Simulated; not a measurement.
# Mn3Rh3Br3, a composed functional: a self-consistent calculation at fixed positions

Program: an electronic-structure code (development build), plane waves with its own PAW datasets. The cell is a known structure type with other elements put in, at an estimated volume. It was generated, and needn't be a real material.

## Input

Lengths are in Å, energies in eV and positions fractional. Keys for the starting density, mixing and convergence are left out.

```yaml
crystal:
  lattice:
    - [6.951919, 0.0, 0.0]
    - [-3.47596, 6.020542, 0.0]
    - [0.0, 0.0, 3.98325]
  atoms:
    - { symbol: Mn, position: [0.58, 0.0, 0.5] }
    - { symbol: Mn, position: [0.42, 0.42, 0.5] }
    - { symbol: Mn, position: [0.0, 0.58, 0.5] }
    - { symbol: Rh, position: [0.255, 0.0, 0.0] }
    - { symbol: Rh, position: [0.745, 0.745, 0.0] }
    - { symbol: Rh, position: [0.0, 0.255, 0.0] }
    - { symbol: Br, position: [0.0, 0.0, 0.5] }
    - { symbol: Br, position: [0.3333, 0.6667, 0.0] }
    - { symbol: Br, position: [0.6667, 0.3333, 0.0] }
kpoints:
  mp_grid: { grid: [3, 3, 5], shift: [0.0, 0.0, 0.5] }
magnetization:
  spin_polarized: false
scf:
  occupations: { method: fermi_dirac }
  lower_state_search: "off"
hamiltonian:
  pseudopotentials: { kind: paw }
  xc:
    exchange: { pbe: { weight: 1.0, kappa: 0.737, mu: 0.1124 } }
    correlation: { pbe: { weight: 1.0, beta: 0.0721 } }
basis:
  ecutwfc: 420
```

## Result

- Free energy: -38687.2040 eV per cell, -4298.5782 eV per atom (its zero depends on the PAW datasets)
- Energy extrapolated to zero smearing: -38686.7081 eV per cell
- Valence electrons: 117
- k-points at the start of the run: 12
- Spin: not polarised

Electrons near each atom are the smooth valence density's integral over a sphere (radii in Å: Mn 1.40, Rh 1.40, Br 1.40). The spheres may overlap, only waves up to 11 Å⁻¹ are summed, and the values aren't ionic charges.

| Atom | Electrons |
|---|---|
| Mn 1 | 13.91 |
| Mn 2 | 13.91 |
| Mn 3 | 13.91 |
| Rh 4 | 16.05 |
| Rh 5 | 16.05 |
| Rh 6 | 16.05 |
| Br 7 | 6.16 |
| Br 8 | 6.09 |
| Br 9 | 6.09 |

Long-wave Fourier components of the smooth valence density, as its integral over the cell times exp(-iG·r), in electrons:

| h k l | d, Å | Re | Im |
|---|---|---|---|
| 1 0 0 | 6.021 | 3.93 | 0.00 |
| 0 1 0 | 6.021 | 3.93 | 0.00 |
| 1 -1 0 | 6.021 | 3.92 | 0.00 |
| 0 0 1 | 3.983 | 6.99 | 0.00 |
| 1 1 0 | 3.476 | -16.1 | -4.38 |
| 1 -2 0 | 3.476 | -16.1 | -4.38 |
| 2 -1 0 | 3.476 | -16.1 | 4.38 |
| 1 0 1 | 3.322 | 12.7 | 0.00 |
| 1 0 -1 | 3.322 | 12.7 | 0.00 |
| 0 1 1 | 3.322 | 12.7 | 0.00 |
| 0 1 -1 | 3.322 | 12.7 | 0.00 |
| 1 -1 1 | 3.322 | 12.6 | 0.00 |
| 1 -1 -1 | 3.322 | 12.6 | 0.00 |
| 2 0 0 | 3.010 | 10.8 | 0.00 |

This state isn't known to be the ground state.
